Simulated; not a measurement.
# Rh2MnSn, HSE06: a self-consistent calculation at fixed positions

Program: an electronic-structure code (development build), plane waves with its own PAW datasets. The cell matches entry 1522970 of the Crystallography Open Database, at 0.988 times its volume per atom.

## Input

Lengths are in Å, energies in eV and positions fractional. Keys for the starting density, mixing and convergence are left out.

```yaml
crystal:
  lattice:
    - [0.0, 3.113044, 3.113044]
    - [3.113044, 0.0, 3.113044]
    - [3.113044, 3.113044, 0.0]
  atoms:
    - { symbol: Rh, position: [0.25, 0.25, 0.25] }
    - { symbol: Rh, position: [0.75, 0.75, 0.75] }
    - { symbol: Mn, position: [0.0, 0.0, 0.0] }
    - { symbol: Sn, position: [0.5, 0.5, 0.5] }
kpoints:
  mp_grid: { grid: [3, 3, 3], shift: [0, 0, 0] }
magnetization:
  spin_polarized: false
scf:
  occupations: { method: fermi_dirac }
hamiltonian:
  pseudopotentials: { kind: paw }
  xc: hse06
basis:
  ecutwfc: 420
```

## Result

The hybrid ran on the mesh above. Its free energy and density were then corrected to a 5×5×5 mesh, by adding the change that a PBE run showed between the two meshes.

- Free energy: -22734.8165 eV per cell, -5683.7041 eV per atom (its zero depends on the PAW datasets)
- Valence electrons: 63
- k-points at the start of the run: 4
- Spin: not polarised

Electrons near each atom are the smooth valence density's integral over a sphere (radii in Å: Rh 1.40, Mn 1.40, Sn 1.40). The spheres may overlap, only waves up to 11 Å⁻¹ are summed, and the values aren't ionic charges.

| Atom | Electrons |
|---|---|
| Rh 1 | 16.42 |
| Rh 2 | 16.42 |
| Mn 3 | 14.40 |
| Sn 4 | 12.51 |

Long-wave Fourier components of the smooth valence density, as its integral over the cell times exp(-iG·r), in electrons:

| h k l | d, Å | Re | Im |
|---|---|---|---|
| 0 0 1 | 3.595 | 2.10 | 0.00 |
| 0 1 0 | 3.595 | 2.10 | 0.00 |
| 1 0 0 | 3.595 | 2.10 | 0.00 |
| 1 1 1 | 3.595 | 2.10 | 0.00 |
| 0 1 1 | 3.113 | -3.15 | 0.00 |
| 1 0 1 | 3.113 | -3.15 | 0.00 |
| 1 1 0 | 3.113 | -3.15 | 0.00 |
| 0 1 -1 | 2.201 | 29.4 | 0.00 |
| 1 0 -1 | 2.201 | 29.4 | 0.00 |
| 1 1 2 | 2.201 | 29.4 | 0.00 |
| 1 -1 0 | 2.201 | 29.4 | 0.00 |
| 1 2 1 | 2.201 | 29.4 | 0.00 |
| 2 1 1 | 2.201 | 29.4 | 0.00 |
| 0 1 2 | 1.877 | 2.22 | 0.00 |

This state isn't known to be the ground state.
